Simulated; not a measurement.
# Sb4O12Hg2, r2SCAN: a self-consistent calculation at fixed positions

Program: an electronic-structure code (development build), plane waves with its own PAW datasets. The cell is disordered. It was generated, and needn't be a real material.

## Input

Lengths are in Å, energies in eV and positions fractional. Keys for the starting density, mixing and convergence are left out.

```yaml
crystal:
  lattice:
    - [6.031589, -0.309849, -1.072533]
    - [-0.680496, 6.692842, 0.678672]
    - [0.016201, -0.033254, 6.411058]
  atoms:
    - { symbol: Sb, position: [0.458843, 0.332498, 0.803353] }
    - { symbol: Sb, position: [0.895621, 0.59887, 0.590243] }
    - { symbol: O, position: [0.763632, 0.283338, 0.386347] }
    - { symbol: O, position: [0.796908, 0.76762, 0.220978] }
    - { symbol: O, position: [0.267187, 0.762086, 0.773171] }
    - { symbol: O, position: [0.682871, 0.028699, 0.230591] }
    - { symbol: O, position: [0.562047, 0.735818, 0.402604] }
    - { symbol: O, position: [0.010069, 0.4778, 0.271865] }
    - { symbol: O, position: [0.050547, 0.271156, 0.615427] }
    - { symbol: O, position: [0.295727, 0.526256, 0.479165] }
    - { symbol: O, position: [0.552228, 0.698659, 0.709744] }
    - { symbol: O, position: [0.045005, 0.934487, 0.396969] }
    - { symbol: O, position: [0.806281, 0.676014, 0.941925] }
    - { symbol: O, position: [0.975115, 0.444634, 0.962362] }
    - { symbol: Hg, position: [0.365517, 0.557972, 0.11306] }
    - { symbol: Hg, position: [0.830916, 0.089795, 0.889712] }
    - { symbol: Sb, position: [0.457396, 0.026776, 0.525792] }
    - { symbol: Sb, position: [0.267009, 0.974394, 0.073408] }
kpoints:
  mp_grid: { grid: [3, 3, 3], shift: [0.0, 0.5, 0.5] }
magnetization:
  spin_polarized: false
scf:
  occupations: { method: fermi_dirac }
  lower_state_search: "off"
hamiltonian:
  pseudopotentials: { kind: paw }
  xc: r2scan
basis:
  ecutwfc: 500
```

## Result

- Free energy: -60428.3359 eV per cell, -3357.1298 eV per atom (its zero depends on the PAW datasets)
- Energy extrapolated to zero smearing: -60428.1406 eV per cell
- Valence electrons: 172
- k-points at the start of the run: 14
- Spin: not polarised

Electrons near each atom are the smooth valence density's integral over a sphere (radii in Å: Sb 1.40, O 0.95, Hg 1.40). The spheres may overlap, only waves up to 11 Å⁻¹ are summed, and the values aren't ionic charges.

| Atom | Electrons |
|---|---|
| Sb 1 | 12.93 |
| Sb 2 | 12.58 |
| O 3 | 5.29 |
| O 4 | 5.27 |
| O 5 | 5.44 |
| O 6 | 5.32 |
| O 7 | 5.42 |
| O 8 | 5.25 |
| O 9 | 5.33 |
| O 10 | 5.34 |
| O 11 | 5.37 |
| O 12 | 5.34 |
| O 13 | 5.29 |
| O 14 | 5.36 |
| Hg 15 | 18.47 |
| Hg 16 | 18.46 |
| Sb 17 | 12.79 |
| Sb 18 | 12.82 |

Long-wave Fourier components of the smooth valence density, as the integral over the cell of the density times exp(-iG·r), in electrons:

| h k l | d, Å | Re | Im |
|---|---|---|---|
| 0 1 0 | 6.652 | -4.33 | 8.38 |
| 0 0 1 | 6.301 | 7.23 | 5.54 |
| 1 0 0 | 5.971 | -7.87 | 2.02 |
| 1 -1 0 | 4.826 | -7.75 | 13.2 |
| 0 1 1 | 4.739 | 14.8 | -4.14 |
| 1 0 -1 | 4.726 | 8.15 | -4.83 |
| 0 1 -1 | 4.426 | -10.8 | -2.84 |
| 1 -1 -1 | 4.211 | 3.90 | 9.24 |
| 1 1 0 | 4.139 | 2.12 | 4.41 |
| 1 0 1 | 4.026 | -5.59 | -4.28 |
| 1 1 -1 | 3.573 | 24.3 | 7.92 |
| 1 -1 1 | 3.539 | 16.7 | 11.9 |
| 1 1 1 | 3.357 | 21.9 | 8.34 |
| 0 2 0 | 3.326 | 22.9 | -20.1 |

This state isn't known to be the ground state.
